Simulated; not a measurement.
# BaCa3O3Mo, PBE: a self-consistent calculation at fixed positions

Program: an electronic-structure code (development build), plane waves with its own PAW datasets. The system is an isolated atom, molecule or cluster in a periodic box.

## Input

Lengths are in Å, energies in eV and positions fractional. Keys for the starting density, mixing and convergence are left out.

```yaml
crystal:
  lattice:
    - [12.097489, 0.0, 0.0]
    - [0.0, 12.097489, 0.0]
    - [0.0, 0.0, 12.097489]
  atoms:
    - { symbol: Ba, position: [0.5, 0.5, 0.5] }
    - { symbol: Ca, position: [0.673796495, 0.673796495, 0.326203505] }
    - { symbol: Ca, position: [0.326203505, 0.326203505, 0.326203505] }
    - { symbol: Ca, position: [0.673796495, 0.326203505, 0.673796495] }
    - { symbol: O, position: [0.673796495, 0.515196766, 0.673796495] }
    - { symbol: Mo, position: [0.673796495, 0.673796495, 0.673796495], spin: 2 }
    - { symbol: O, position: [0.673796495, 0.673796495, 0.515196766] }
    - { symbol: O, position: [0.515196766, 0.673796495, 0.673796495] }
kpoints:
  mp_grid: { grid: [1, 1, 1], shift: [0.0, 0.0, 0.0] }
magnetization:
  spin_polarized: true
scf:
  occupations: { method: fermi_dirac }
hamiltonian:
  pseudopotentials: { kind: paw }
  xc: pbe
basis:
  ecutwfc: 420
```

## Result

- Free energy: -18052.4024 eV per cell, -2256.5503 eV per atom (its zero depends on the PAW datasets)
- Energy extrapolated to zero smearing: -18052.2810 eV per cell
- Valence electrons: 72
- k-points at the start of the run: 1
- Spin: collinear
- Total spin moment of the cell: about 2.4 μB

Electrons near each atom are the smooth valence density's integral over a sphere (radii in Å: Ba 1.40, Ca 1.40, O 0.95, Mo 1.40). The spheres may overlap, only waves up to 11 Å⁻¹ are summed, and the values aren't ionic charges. The spin moments are the program's own, from other spheres that don't overlap.

| Atom | Electrons | Spin moment, μB |
|---|---|---|
| Ba 1 | 7.32 | 0.02 |
| Ca 2 | 8.34 | 0.01 |
| Ca 3 | 8.26 | 0.01 |
| Ca 4 | 8.34 | 0.01 |
| O 5 | 5.61 | 0.01 |
| Mo 6 | 12.92 | 0.89 |
| O 7 | 5.61 | 0.01 |
| O 8 | 5.52 | 0.02 |

Long-wave Fourier components of the smooth valence density, as its integral over the cell times exp(-iG·r), in electrons:

| h k l | d, Å | Re | Im |
|---|---|---|---|
| 0 0 1 | 12.098 | -39.7 | 14.8 |
| 0 1 0 | 12.098 | -39.7 | 14.8 |
| 1 0 0 | 12.098 | -39.9 | 31.4 |
| 0 1 1 | 8.554 | 14.7 | -18.7 |
| 0 1 -1 | 8.554 | 32.2 | 0.00 |
| 1 0 1 | 8.554 | 0.97 | -26.4 |
| 1 0 -1 | 8.554 | 46.1 | -7.36 |
| 1 1 0 | 8.554 | 0.97 | -26.4 |
| 1 -1 0 | 8.554 | 46.1 | -7.36 |
| 1 1 1 | 6.984 | 16.3 | 27.7 |
| 1 1 -1 | 6.984 | -21.5 | 0.91 |
| 1 -1 1 | 6.984 | -21.5 | 0.91 |
| 1 -1 -1 | 6.984 | -33.8 | 5.88 |
| 0 0 2 | 6.049 | -14.4 | -13.3 |

This state isn't known to be the ground state.
